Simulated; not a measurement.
# CrK3O8, PBE: a self-consistent calculation at fixed positions

Program: an electronic-structure code (development build), plane waves with its own PAW datasets. The cell matches entry 4320923 of the Crystallography Open Database, at 0.977 times its volume per atom.

## Input

Lengths are in Å, energies in eV and positions fractional. Keys for the starting density, mixing and convergence are left out.

```yaml
crystal:
  lattice:
    - [-3.32138185, 3.32138185, 3.75781559]
    - [3.32138185, -3.32138185, 3.75781559]
    - [3.32138185, 3.32138185, -3.75781559]
  atoms:
    - { symbol: Cr, position: [0.0, 0.0, 0.0] }
    - { symbol: K, position: [0.5, 0.5, 0.0] }
    - { symbol: K, position: [0.75, 0.25, 0.5] }
    - { symbol: K, position: [0.25, 0.75, 0.5] }
    - { symbol: O, position: [0.31733, 0.31733, 0.26966] }
    - { symbol: O, position: [0.68267, 0.95233, 0.0] }
    - { symbol: O, position: [0.04767, 0.04767, 0.73034] }
    - { symbol: O, position: [0.95233, 0.68267, 0.0] }
    - { symbol: O, position: [0.21971, 0.21971, 0.41322] }
    - { symbol: O, position: [0.78029, 0.19351, 0.0] }
    - { symbol: O, position: [0.80649, 0.80649, 0.58678] }
    - { symbol: O, position: [0.19351, 0.78029, 0.0] }
kpoints:
  mp_grid: { grid: [4, 4, 4], shift: [0.5, 0.5, 0.5] }
magnetization:
  spin_polarized: true
scf:
  occupations: { method: fermi_dirac, width: 0.1239 }
hamiltonian:
  pseudopotentials: { kind: paw }
  xc: pbe
basis:
  ecutwfc: 420
```

## Result

- Free energy: -12524.6037 eV per cell, -1043.7170 eV per atom (its zero depends on the PAW datasets)
- Energy extrapolated to zero smearing: -12524.6031 eV per cell
- Valence electrons: 89
- k-points at the start of the run: 11
- Spin: collinear
- Total spin moment of the cell: about 1.0 μB

Electrons near each atom are the smooth valence density's integral over a sphere (radii in Å: Cr 1.40, K 1.40, O 0.95). The spheres may overlap, only waves up to 11 Å⁻¹ are summed, and the values aren't ionic charges. The spin moments are the program's own, from other spheres that don't overlap.

| Atom | Electrons | Spin moment, μB |
|---|---|---|
| Cr 1 | 15.41 | 0.92 |
| K 2 | 7.87 | 0.00 |
| K 3 | 7.88 | 0.00 |
| K 4 | 7.88 | 0.00 |
| O 5 | 5.74 | -0.02 |
| O 6 | 5.74 | -0.02 |
| O 7 | 5.74 | -0.02 |
| O 8 | 5.74 | -0.02 |
| O 9 | 5.70 | -0.01 |
| O 10 | 5.70 | -0.01 |
| O 11 | 5.70 | -0.01 |
| O 12 | 5.70 | -0.01 |

Long-wave Fourier components of the smooth valence density, as its integral over the cell times exp(-iG·r), in electrons:

| h k l | d, Å | Re | Im |
|---|---|---|---|
| 0 1 0 | 4.977 | 16.3 | 0.00 |
| 0 1 -1 | 4.977 | 16.3 | 0.00 |
| 1 0 0 | 4.977 | 16.3 | 0.00 |
| 1 0 -1 | 4.977 | 16.3 | 0.00 |
| 0 0 1 | 4.697 | 15.4 | 0.00 |
| 1 -1 0 | 4.697 | 15.4 | 0.00 |
| 1 1 -1 | 3.758 | 10.8 | 0.00 |
| 1 -1 1 | 3.321 | 8.20 | 0.00 |
| 1 -1 -1 | 3.321 | 8.20 | 0.00 |
| 0 2 -1 | 2.934 | 20.1 | -9.54 |
| 1 1 0 | 2.934 | 20.1 | 9.54 |
| 1 1 -2 | 2.934 | 20.1 | 9.54 |
| 2 0 -1 | 2.934 | 20.1 | -9.54 |
| 0 1 1 | 2.763 | -0.25 | 11.8 |

This state isn't known to be the ground state.
